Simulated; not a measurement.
# TeYb, PBE with spin-orbit coupling: a self-consistent calculation at fixed positions

Program: an electronic-structure code (development build), plane waves with its own PAW datasets. The cell matches entry 1540129 of the Crystallography Open Database, at 0.981 times its volume per atom.

## Input

Lengths are in Å, energies in eV and positions fractional. Keys for the starting density, mixing and convergence are left out.

```yaml
crystal:
  lattice:
    - [0.0, 3.16315, 3.16315]
    - [3.16315, 0.0, 3.16315]
    - [3.16315, 3.16315, 0.0]
  atoms:
    - { symbol: Te, position: [0.0, 0.0, 0.0] }
    - { symbol: Yb, position: [0.5, 0.5, 0.5] }
kpoints:
  mp_grid: { grid: [5, 5, 5], shift: [0.0, 0.0, 0.0] }
magnetization:
  noncollinear: true
  spin_orbit: true
scf:
  occupations: { method: fermi_dirac }
hamiltonian:
  pseudopotentials: { kind: paw_fr }
  xc: pbe
basis:
  ecutwfc: 420
```

## Result

- Free energy: -20796.6638 eV per cell, -10398.3319 eV per atom (its zero depends on the PAW datasets)
- Energy extrapolated to zero smearing: -20796.6260 eV per cell
- Valence electrons: 40
- k-points at the start of the run: 10
- Spin: spinor wavefunctions, with every site's spin moment under 0.01 μB

Electrons near each atom are the smooth valence density's integral over a sphere (radii in Å: Te 1.40, Yb 1.40). The spheres may overlap, only waves up to 11 Å⁻¹ are summed, and the values aren't ionic charges.

| Atom | Electrons |
|---|---|
| Te 1 | 14.26 |
| Yb 2 | 21.98 |

Long-wave Fourier components of the smooth valence density, as its integral over the cell times exp(-iG·r), in electrons:

| h k l | d, Å | Re | Im |
|---|---|---|---|
| 1 1 1 | 3.652 | -7.18 | 0.00 |
| 0 0 1 | 3.652 | -7.18 | 0.00 |
| 0 1 0 | 3.652 | -7.18 | 0.00 |
| 1 0 0 | 3.652 | -7.18 | 0.00 |
| 0 1 1 | 3.163 | 26.8 | 0.00 |
| 1 0 1 | 3.163 | 26.8 | 0.00 |
| 1 1 0 | 3.163 | 26.8 | 0.00 |
| 0 1 -1 | 2.237 | 20.2 | 0.00 |
| 1 0 -1 | 2.237 | 20.2 | 0.00 |
| 1 1 2 | 2.237 | 20.2 | 0.00 |
| 1 2 1 | 2.237 | 20.2 | 0.00 |
| 1 -1 0 | 2.237 | 20.2 | 0.00 |
| 2 1 1 | 2.237 | 20.2 | 0.00 |
| 1 1 -1 | 1.907 | -5.83 | 0.00 |

This state isn't known to be the ground state.
